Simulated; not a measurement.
# S2Tl4, r2SCANh: a self-consistent calculation at fixed positions

Program: an electronic-structure code (development build), plane waves with its own PAW datasets. The cell is strained, with displaced atoms. It was generated, and needn't be a real material.

## Input

Lengths are in Å, energies in eV and positions fractional. Keys for the starting density, mixing and convergence are left out.

```yaml
crystal:
  lattice:
    - [6.052048, 0.004463, -0.095163]
    - [-3.022159, 5.158707, 0.107595]
    - [-0.124313, 0.090525, 8.33801]
  atoms:
    - { symbol: S, position: [0.292688, 0.633326, 0.250676] }
    - { symbol: S, position: [0.63393, 0.276285, 0.75094] }
    - { symbol: Tl, position: [0.024739, 0.951531, 0.999921] }
    - { symbol: Tl, position: [0.985315, 0.005837, 0.504714] }
    - { symbol: Tl, position: [0.620354, 0.329811, 0.281814] }
    - { symbol: Tl, position: [0.343754, 0.674495, 0.732648] }
kpoints:
  mp_grid: { grid: [2, 2, 1], shift: [0, 0, 0] }
magnetization:
  spin_polarized: false
scf:
  occupations: { method: fermi_dirac, width: 0.0658 }
hamiltonian:
  pseudopotentials: { kind: paw }
  xc: r2scanh
basis:
  ecutwfc: 500
```

## Result

The hybrid ran on the mesh above. Its free energy and density were then corrected to a 4×4×2 mesh, by adding the change that an r2SCAN run showed between the two meshes.

- Free energy: -47640.7928 eV per cell, -7940.1321 eV per atom (its zero depends on the PAW datasets)
- Valence electrons: 64
- k-points at the start of the run: 4
- Spin: not polarised

Electrons near each atom are the smooth valence density's integral over a sphere (radii in Å: S 1.32, Tl 1.40). The spheres may overlap, only waves up to 11 Å⁻¹ are summed, and the values aren't ionic charges.

| Atom | Electrons |
|---|---|
| S 1 | 5.01 |
| S 2 | 5.02 |
| Tl 3 | 11.07 |
| Tl 4 | 11.07 |
| Tl 5 | 11.10 |
| Tl 6 | 11.10 |

Long-wave Fourier components of the smooth valence density, as its integral over the cell times exp(-iG·r), in electrons:

| h k l | d, Å | Re | Im |
|---|---|---|---|
| 0 0 1 | 8.333 | -3.58 | 0.52 |
| 1 0 0 | 5.224 | 2.50 | -3.19 |
| 1 -1 0 | 5.215 | 5.90 | -3.79 |
| 0 1 0 | 5.160 | 6.13 | 1.56 |
| 1 -1 -1 | 4.498 | 10.2 | -2.18 |
| 1 0 -1 | 4.456 | -4.80 | -2.74 |
| 0 1 1 | 4.432 | -7.86 | 6.43 |
| 1 0 1 | 4.396 | 8.48 | -2.61 |
| 1 -1 1 | 4.347 | -9.91 | -6.64 |
| 0 1 -1 | 4.343 | 9.72 | 1.21 |
| 0 0 2 | 4.167 | -7.30 | 1.12 |
| 1 -1 -2 | 3.317 | 18.9 | -1.88 |
| 1 0 -2 | 3.282 | 30.3 | 3.27 |
| 0 1 2 | 3.278 | 28.0 | 1.19 |

This state isn't known to be the ground state.
